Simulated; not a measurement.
# RhCs2Cl6, r2SCAN: a self-consistent calculation at fixed positions

Program: an electronic-structure code (development build), plane waves with its own PAW datasets. The cell is a known structure type with other elements put in, at an estimated volume. It was generated, and needn't be a real material.

## Input

Lengths are in Å, energies in eV and positions fractional. Keys for the starting density, mixing and convergence are left out.

```yaml
crystal:
  lattice:
    - [0.0, 5.33746612, 5.33746612]
    - [5.33746612, 0.0, 5.33746612]
    - [5.33746612, 5.33746612, 0.0]
  atoms:
    - { symbol: Rh, position: [0.0, 0.0, 0.0], spin: 5.0 }
    - { symbol: Cs, position: [0.25, 0.25, 0.25] }
    - { symbol: Cs, position: [0.75, 0.75, 0.75] }
    - { symbol: Cl, position: [0.779864435, 0.220135565, 0.220135565] }
    - { symbol: Cl, position: [0.220135565, 0.779864435, 0.779864435] }
    - { symbol: Cl, position: [0.220135565, 0.779864435, 0.220135565] }
    - { symbol: Cl, position: [0.779864435, 0.220135565, 0.779864435] }
    - { symbol: Cl, position: [0.220135565, 0.220135565, 0.779864435] }
    - { symbol: Cl, position: [0.779864435, 0.779864435, 0.220135565] }
kpoints:
  mp_grid: { grid: [3, 3, 3], shift: [0.0, 0.0, 0.0] }
magnetization:
  spin_polarized: true
scf:
  occupations: { method: fermi_dirac, width: 0.0653 }
hamiltonian:
  pseudopotentials: { kind: paw }
  xc: r2scan
basis:
  ecutwfc: 500
```

## Result

- Free energy: -24301.6113 eV per cell, -2700.1790 eV per atom (its zero depends on the PAW datasets)
- Energy extrapolated to zero smearing: -24301.5560 eV per cell
- Valence electrons: 77
- k-points at the start of the run: 4
- Spin: collinear
- Total spin moment of the cell: about 1.0 μB

Electrons near each atom are the smooth valence density's integral over a sphere (radii in Å: Rh 1.40, Cs 1.40, Cl 1.28). The spheres may overlap, only waves up to 11 Å⁻¹ are summed, and the values aren't ionic charges. The spin moments are the program's own, from other spheres that don't overlap.

| Atom | Electrons | Spin moment, μB |
|---|---|---|
| Rh 1 | 16.22 | 0.57 |
| Cs 2 | 6.66 | 0.00 |
| Cs 3 | 6.66 | 0.00 |
| Cl 4 | 6.20 | 0.04 |
| Cl 5 | 6.20 | 0.04 |
| Cl 6 | 6.20 | 0.04 |
| Cl 7 | 6.20 | 0.04 |
| Cl 8 | 6.20 | 0.04 |
| Cl 9 | 6.20 | 0.04 |

Long-wave Fourier components of the smooth valence density, as the integral over the cell of the density times exp(-iG·r), in electrons:

| h k l | d, Å | Re | Im |
|---|---|---|---|
| 0 0 1 | 6.163 | 21.6 | 0.00 |
| 0 1 0 | 6.163 | 21.6 | 0.00 |
| 1 0 0 | 6.163 | 21.6 | 0.00 |
| 1 1 1 | 6.163 | 21.6 | 0.00 |
| 0 1 1 | 5.338 | 14.3 | 0.00 |
| 1 0 1 | 5.338 | 14.3 | 0.00 |
| 1 1 0 | 5.338 | 14.3 | 0.00 |
| 0 1 -1 | 3.774 | 13.0 | 0.00 |
| 1 0 -1 | 3.774 | 13.0 | 0.00 |
| 1 1 2 | 3.774 | 13.0 | 0.00 |
| 1 -1 0 | 3.774 | 13.0 | 0.00 |
| 1 2 1 | 3.774 | 13.0 | 0.00 |
| 2 1 1 | 3.774 | 13.0 | 0.00 |
| 0 1 2 | 3.219 | 9.80 | 0.00 |

This state isn't known to be the ground state.
